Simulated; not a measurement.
# As2S2Zr2SiTe2, r2SCAN: a self-consistent calculation at fixed positions

Program: an electronic-structure code (development build), plane waves with its own PAW datasets. The cell is a stack of two films. It was generated, and needn't be a real material.

## Input

Lengths are in Å, energies in eV and positions fractional. Keys for the starting density, mixing and convergence are left out.

```yaml
crystal:
  lattice:
    - [7.693106, 0.098425, -0.188892]
    - [0.051198, 4.178196, 0.092214]
    - [-0.177066, 0.166178, 7.106128]
  atoms:
    - { symbol: As, position: [0.728829, 0.089893, 0.361417] }
    - { symbol: As, position: [0.606328, 0.639865, 0.117243] }
    - { symbol: S, position: [0.287729, 0.594008, 0.062048] }
    - { symbol: S, position: [0.163366, 0.106536, 0.438559] }
    - { symbol: Zr, position: [0.937605, 0.594594, 0.253796] }
    - { symbol: Zr, position: [0.425451, 0.112441, 0.252682] }
    - { symbol: Si, position: [0.431554, 0.636303, 0.885018] }
    - { symbol: Te, position: [0.670792, 0.172948, 0.754772] }
    - { symbol: Te, position: [0.153832, 0.63789, 0.588284] }
kpoints:
  mp_grid: { grid: [3, 4, 3], shift: [0.0, 0.5, 0.5] }
magnetization:
  spin_polarized: false
scf:
  occupations: { method: fermi_dirac }
  lower_state_search: "off"
hamiltonian:
  pseudopotentials: { kind: paw }
  xc: r2scan
basis:
  ecutwfc: 500
```

## Result

- Free energy: -34555.1662 eV per cell, -3839.4629 eV per atom (its zero depends on the PAW datasets)
- Energy extrapolated to zero smearing: -34555.0694 eV per cell
- Valence electrons: 102
- k-points at the start of the run: 18
- Spin: not polarised

Electrons near each atom are the smooth valence density's integral over a sphere (radii in Å: As 1.40, S 1.32, Zr 1.40, Si 1.40, Te 1.40). The spheres may overlap, only waves up to 11 Å⁻¹ are summed, and the values aren't ionic charges.

| Atom | Electrons |
|---|---|
| As 1 | 14.31 |
| As 2 | 14.67 |
| S 3 | 6.01 |
| S 4 | 5.75 |
| Zr 5 | 9.94 |
| Zr 6 | 10.27 |
| Si 7 | 4.55 |
| Te 8 | 13.98 |
| Te 9 | 14.37 |

Long-wave Fourier components of the smooth valence density, as its integral over the cell times exp(-iG·r), in electrons:

| h k l | d, Å | Re | Im |
|---|---|---|---|
| 1 0 0 | 7.684 | -12.8 | 11.8 |
| 0 0 1 | 7.094 | -8.47 | -20.3 |
| 1 0 -1 | 5.348 | -24.4 | 2.30 |
| 1 0 1 | 5.086 | -11.5 | 9.26 |
| 0 1 0 | 4.174 | -1.80 | 2.06 |
| 2 0 0 | 3.842 | -12.7 | -23.1 |
| 1 1 0 | 3.709 | 3.56 | 20.1 |
| 0 1 1 | 3.673 | -6.45 | 6.36 |
| 1 -1 0 | 3.627 | -22.0 | 3.06 |
| 0 0 2 | 3.547 | -15.9 | -6.83 |
| 0 1 -1 | 3.527 | -15.7 | 8.79 |
| 2 0 -1 | 3.452 | -2.68 | 14.3 |
| 1 -1 -1 | 3.317 | 21.6 | 12.2 |
| 1 1 1 | 3.310 | -11.5 | -1.83 |

This state isn't known to be the ground state.
